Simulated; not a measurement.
# N3BrCoBi2, PBE with spin-orbit coupling: a self-consistent calculation at fixed positions

Program: an electronic-structure code (development build), plane waves with its own PAW datasets. The cell is a crystal's, with a point defect. It was generated, and needn't be a real material.

## Input

Lengths are in Å, energies in eV and positions fractional. Keys for the starting density, mixing and convergence are left out.

```yaml
crystal:
  lattice:
    - [3.863444, -0.077377, 0.038559]
    - [-0.077377, 3.746646, 0.028035]
    - [0.09078, 0.066003, 8.946107]
  atoms:
    - { symbol: "N", position: [0.508365, 0.952098, 0.857132] }
    - { symbol: "N", position: [0.516071, 0.979333, 0.165373] }
    - { symbol: "N", position: [0.925257, 0.518313, 0.154495] }
    - { symbol: Br, position: [0.965068, 0.01433, 0.496025] }
    - { symbol: Co, position: [0.972928, 0.017401, 0.016731], spin: 3, spin_axis: [0.99975, -0.02002, 0.00998] }
    - { symbol: Bi, position: [0.535301, 0.518459, 0.724489] }
    - { symbol: Bi, position: [0.520626, 0.521375, 0.277765] }
kpoints:
  mp_grid: { grid: [5, 5, 2], shift: [0.0, 0.0, 0.5] }
magnetization:
  noncollinear: true
  spin_orbit: true
scf:
  occupations: { method: fermi_dirac }
hamiltonian:
  pseudopotentials: { kind: paw_fr }
  xc: pbe
basis:
  ecutwfc: 420
```

## Result

- Free energy: -33930.4058 eV per cell, -4847.2008 eV per atom (its zero depends on the PAW datasets)
- Energy extrapolated to zero smearing: -33930.3278 eV per cell
- Valence electrons: 69
- k-points at the start of the run: 50
- Spin: spinor wavefunctions
- Total spin moment of the cell: about (-0.1, -1.7, -0.9) μB

Electrons near each atom are the smooth valence density's integral over a sphere (radii in Å: N 1.02, Br 1.40, Co 1.39, Bi 1.40). The spheres may overlap, only waves up to 11 Å⁻¹ are summed, and the values aren't ionic charges. The spin moments are the program's own, under a smooth weight round each atom that overlaps its neighbours', so an atom can show some of a neighbour's spin and they needn't add up to the total.

| Atom | Electrons | Spin moment (x, y, z), μB |
|---|---|---|
| N 1 | 4.67 | 0.00, -0.01, 0.00 |
| N 2 | 4.74 | 0.02, 0.19, 0.13 |
| N 3 | 4.81 | 0.01, -0.01, 0.00 |
| Br 4 | 6.08 | 0.00, -0.01, 0.00 |
| Co 5 | 16.02 | -0.12, -1.79, -0.98 |
| Bi 6 | 12.87 | 0.00, -0.01, -0.01 |
| Bi 7 | 13.37 | 0.00, 0.01, 0.01 |

Long-wave Fourier components of the smooth valence density, as its integral over the cell times exp(-iG·r), in electrons:

| h k l | d, Å | Re | Im |
|---|---|---|---|
| 0 0 1 | 8.944 | 13.4 | -6.22 |
| 0 0 2 | 4.472 | -5.94 | -6.04 |
| 1 0 0 | 3.860 | -6.08 | 9.03 |
| 0 1 0 | 3.744 | 2.35 | 2.62 |
| 1 0 1 | 3.571 | 11.1 | -1.70 |
| 1 0 -1 | 3.518 | 9.19 | 6.15 |
| 0 1 1 | 3.473 | 14.5 | 1.00 |
| 0 1 -1 | 3.435 | 14.7 | -1.51 |
| 0 0 3 | 2.981 | 6.96 | -3.71 |
| 1 0 2 | 2.952 | 32.4 | -6.50 |
| 1 0 -2 | 2.893 | 27.5 | 5.25 |
| 0 1 2 | 2.893 | 26.9 | -3.17 |
| 0 1 -2 | 2.849 | 27.7 | -4.38 |
| 1 -1 0 | 2.744 | 19.3 | 3.35 |

This state isn't known to be the ground state.
